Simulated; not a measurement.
# H2Ba2, RPBE: a self-consistent calculation at fixed positions

Program: an electronic-structure code (development build), plane waves with its own PAW datasets. The cell is a known structure type with other elements put in, at an estimated volume, with no exact symmetry. It was generated, and needn't be a real material.

## Input

Lengths are in Å, energies in eV and positions fractional. Keys for the starting density, mixing and convergence are left out.

```yaml
crystal:
  lattice:
    - [4.84617573, -0.00248925, 0.0268134]
    - [2.42605104, -5.72982078, 0.07034089]
    - [-0.02176627, 0.03882558, -3.84869158]
  atoms:
    - { symbol: H, position: [0.490728, 0.930971, 0.248437] }
    - { symbol: H, position: [0.469403, 0.074124, 0.754629] }
    - { symbol: Ba, position: [0.834488, 0.351866, 0.216789] }
    - { symbol: Ba, position: [0.126761, 0.738636, 0.761191] }
kpoints:
  mp_grid: { grid: [4, 3, 5], shift: [0.5, 0.0, 0.5] }
magnetization:
  spin_polarized: false
scf:
  occupations: { method: fermi_dirac, width: 0.0147 }
  lower_state_search: "off"
hamiltonian:
  pseudopotentials: { kind: paw }
  xc: rpbe
basis:
  ecutwfc: 420
```

## Result

- Free energy: -11948.4801 eV per cell, -2987.1200 eV per atom (its zero depends on the PAW datasets)
- Energy extrapolated to zero smearing: -11948.4782 eV per cell
- Valence electrons: 22
- k-points at the start of the run: 30
- Spin: not polarised

Electrons near each atom are the smooth valence density's integral over a sphere (radii in Å: H 0.66, Ba 1.40). The spheres may overlap, only waves up to 11 Å⁻¹ are summed, and the values aren't ionic charges.

| Atom | Electrons |
|---|---|
| H 1 | 0.53 |
| H 2 | 0.52 |
| Ba 3 | 7.40 |
| Ba 4 | 7.41 |

Long-wave Fourier components of the smooth valence density, as its integral over the cell times exp(-iG·r), in electrons:

| h k l | d, Å | Re | Im |
|---|---|---|---|
| 0 1 0 | 5.728 | -3.00 | 1.36 |
| 1 1 0 | 4.464 | 4.37 | -1.17 |
| 1 0 0 | 4.462 | 5.09 | 0.57 |
| 0 0 1 | 3.848 | 1.36 | 0.08 |
| 0 1 -1 | 3.224 | 5.57 | -2.35 |
| 0 1 1 | 3.165 | -6.28 | 1.56 |
| 1 2 0 | 3.001 | -6.96 | 2.81 |
| 1 -1 0 | 2.998 | -7.29 | -2.76 |
| 1 1 -1 | 2.941 | 6.21 | -1.27 |
| 1 0 -1 | 2.917 | -4.51 | -0.28 |
| 1 0 1 | 2.910 | 5.41 | 1.07 |
| 1 1 1 | 2.889 | -5.31 | 0.38 |
| 0 2 0 | 2.864 | -3.28 | 2.58 |
| 2 1 0 | 2.423 | 5.34 | 0.07 |

This state isn't known to be the ground state.
